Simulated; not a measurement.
# MnCo2S4, PBE +U: a self-consistent calculation at fixed positions

Program: an electronic-structure code (development build), plane waves with its own PAW datasets. The cell is a known structure type with other elements put in, then strained and with its atoms displaced. It was generated, and needn't be a real material.

## Input

Lengths are in Å, energies in eV and positions fractional. Keys for the starting density, mixing and convergence are left out.

```yaml
crystal:
  lattice:
    - [0.04132, 3.4284, 0.0101]
    - [6.137088, 0.071766, 0.024349]
    - [-2.965256, 1.663103, -5.585733]
  atoms:
    - { symbol: Mn, position: [0.492343, 0.496215, 0.990992] }
    - { symbol: Co, position: [0.191261, 0.779007, 0.523811] }
    - { symbol: Co, position: [0.765242, 0.256885, 0.50609] }
    - { symbol: S, position: [0.865845, 0.464608, 0.254893] }
    - { symbol: S, position: [0.120039, 0.524346, 0.733811] }
    - { symbol: S, position: [0.392784, 0.917549, 0.216903] }
    - { symbol: S, position: [0.608425, 0.063921, 0.747697] }
kpoints:
  mp_grid: { grid: [6, 4, 3], shift: [0.0, 0.0, 0.5] }
magnetization:
  spin_polarized: true
  magnetic_field: 321.07
scf:
  occupations: { method: fermi_dirac, width: 0.1109 }
hamiltonian:
  pseudopotentials: { kind: paw }
  xc: pbe
  hubbard:
    projectors: all-electron-ortho-atomic
    sites:
      - { species: Co, l: d, u_eff: 6.87 }
      - { species: Mn, l: d, u_eff: 1.66 }
total_charge: -2
basis:
  ecutwfc: 420
```

## Result

- Free energy: -17736.2707 eV per cell, -2533.7530 eV per atom (its zero depends on the PAW datasets)
- Energy extrapolated to zero smearing: -17736.2188 eV per cell
- Valence electrons: 75
- k-points at the start of the run: 38
- Spin: collinear
- Total spin moment of the cell: about 7.0 μB

Electrons near each atom are the smooth valence density's integral over a sphere (radii in Å: Mn 1.40, Co 1.39, S 1.32). The spheres may overlap, only waves up to 11 Å⁻¹ are summed, and the values aren't ionic charges. The spin moments are the program's own, from other spheres that don't overlap.

| Atom | Electrons | Spin moment, μB |
|---|---|---|
| Mn 1 | 14.70 | 3.49 |
| Co 2 | 16.71 | 1.70 |
| Co 3 | 16.79 | 1.70 |
| S 4 | 5.55 | -0.06 |
| S 5 | 5.66 | -0.05 |
| S 6 | 5.50 | -0.10 |
| S 7 | 5.60 | -0.12 |

Long-wave Fourier components of the smooth valence density, as its integral over the cell times exp(-iG·r), in electrons:

| h k l | d, Å | Re | Im |
|---|---|---|---|
| 0 0 1 | 5.579 | -17.1 | 3.70 |
| 0 1 0 | 5.401 | -11.7 | -0.36 |
| 0 1 -1 | 5.352 | -14.4 | 0.61 |
| 1 0 0 | 3.282 | -5.30 | 0.52 |
| 1 0 1 | 3.271 | -15.6 | -1.47 |
| 0 1 1 | 3.196 | -11.4 | 0.28 |
| 0 1 -2 | 3.165 | -11.6 | 1.60 |
| 0 2 -1 | 3.068 | 29.3 | -3.58 |
| 1 1 0 | 3.023 | 30.2 | 1.00 |
| 1 -1 1 | 2.962 | 30.0 | 4.40 |
| 0 0 2 | 2.789 | 24.5 | -4.82 |
| 0 2 0 | 2.701 | -6.83 | 6.39 |
| 0 2 -2 | 2.676 | -21.0 | 0.58 |
| 1 1 1 | 2.658 | -21.2 | 1.87 |

This state isn't known to be the ground state.
